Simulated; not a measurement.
# H12Cs4Co4K, BLYP: a self-consistent calculation at fixed positions

Program: an electronic-structure code (development build), plane waves with its own PAW datasets. The cell is a crystal's, with a point defect. It was generated, and needn't be a real material.

## Input

Lengths are in Å, energies in eV and positions fractional. Keys for the starting density, mixing and convergence are left out.

```yaml
crystal:
  lattice:
    - [10.951099, 0.025432, 0.185433]
    - [0.014809, 6.227118, -0.094328]
    - [-2.464422, -0.124625, 7.89802]
  atoms:
    - { symbol: H, position: [0.447114, 0.262343, 0.624286] }
    - { symbol: H, position: [0.929414, 0.249156, 0.60396] }
    - { symbol: H, position: [0.040766, 0.779382, 0.364696] }
    - { symbol: H, position: [0.548435, 0.757385, 0.375612] }
    - { symbol: Cs, position: [0.100119, 0.760803, 0.800957] }
    - { symbol: Cs, position: [0.575234, 0.795156, 0.783366] }
    - { symbol: Cs, position: [0.407671, 0.259426, 0.238215] }
    - { symbol: Cs, position: [0.905696, 0.270012, 0.237757] }
    - { symbol: H, position: [0.358636, 0.450314, 0.816091] }
    - { symbol: H, position: [0.838121, 0.450603, 0.819728] }
    - { symbol: H, position: [0.157651, 0.933946, 0.188052] }
    - { symbol: H, position: [0.639611, 0.939699, 0.184211] }
    - { symbol: H, position: [0.145333, 0.537674, 0.177094] }
    - { symbol: H, position: [0.664758, 0.542688, 0.187535] }
    - { symbol: H, position: [0.352492, 0.028079, 0.831545] }
    - { symbol: H, position: [0.850732, 0.045936, 0.811813] }
    - { symbol: Co, position: [0.388184, 0.245328, 0.750497] }
    - { symbol: Co, position: [0.876394, 0.263716, 0.745314] }
    - { symbol: Co, position: [0.113588, 0.782299, 0.242545] }
    - { symbol: Co, position: [0.618851, 0.738448, 0.255781] }
    - { symbol: K, position: [0.232893, 0.557613, 0.463986] }
kpoints:
  mp_grid: { grid: [2, 3, 3], shift: [0.5, 0.0, 0.5] }
magnetization:
  spin_polarized: false
scf:
  occupations: { method: methfessel_paxton, width: 0.0134 }
  lower_state_search: "off"
hamiltonian:
  pseudopotentials: { kind: paw }
  xc: blyp
basis:
  ecutwfc: 420
```

## Result

- Free energy: -45018.4088 eV per cell, -2143.7338 eV per atom (its zero depends on the PAW datasets)
- Energy extrapolated to zero smearing: -45018.4087 eV per cell
- Valence electrons: 125
- k-points at the start of the run: 9
- Spin: not polarised

Electrons near each atom are the smooth valence density's integral over a sphere (radii in Å: H 0.66, Cs 1.40, Co 1.39, K 1.40). The spheres may overlap, only waves up to 11 Å⁻¹ are summed, and the values aren't ionic charges.

| Atom | Electrons |
|---|---|
| H 1 | 0.79 |
| H 2 | 0.74 |
| H 3 | 0.75 |
| H 4 | 0.76 |
| Cs 5 | 6.66 |
| Cs 6 | 6.66 |
| Cs 7 | 6.66 |
| Cs 8 | 6.66 |
| H 9 | 0.73 |
| H 10 | 0.75 |
| H 11 | 0.97 |
| H 12 | 0.72 |
| H 13 | 0.67 |
| H 14 | 0.73 |
| H 15 | 0.68 |
| H 16 | 0.67 |
| Co 17 | 16.94 |
| Co 18 | 16.90 |
| Co 19 | 17.20 |
| Co 20 | 16.96 |
| K 21 | 7.98 |

Long-wave Fourier components of the smooth valence density, as its integral over the cell times exp(-iG·r), in electrons:

| h k l | d, Å | Re | Im |
|---|---|---|---|
| 1 0 0 | 10.509 | -0.40 | -7.77 |
| 0 0 1 | 7.936 | -2.56 | -2.46 |
| 1 0 -1 | 7.417 | 1.67 | 7.86 |
| 0 1 0 | 6.225 | -4.62 | 2.41 |
| 1 0 1 | 5.618 | -1.24 | 2.75 |
| 1 -1 0 | 5.366 | -4.11 | 1.66 |
| 1 1 0 | 5.346 | 3.71 | 3.69 |
| 2 0 0 | 5.255 | 9.73 | -0.66 |
| 2 0 -1 | 5.091 | 53.2 | -2.57 |
| 0 1 -1 | 4.971 | -36.2 | -0.99 |
| 1 1 -1 | 4.829 | -0.02 | -1.77 |
| 0 1 1 | 4.828 | 49.5 | 1.82 |
| 1 -1 -1 | 4.710 | 2.24 | -1.65 |
| 1 -1 1 | 4.220 | 0.73 | -13.1 |

This state isn't known to be the ground state.
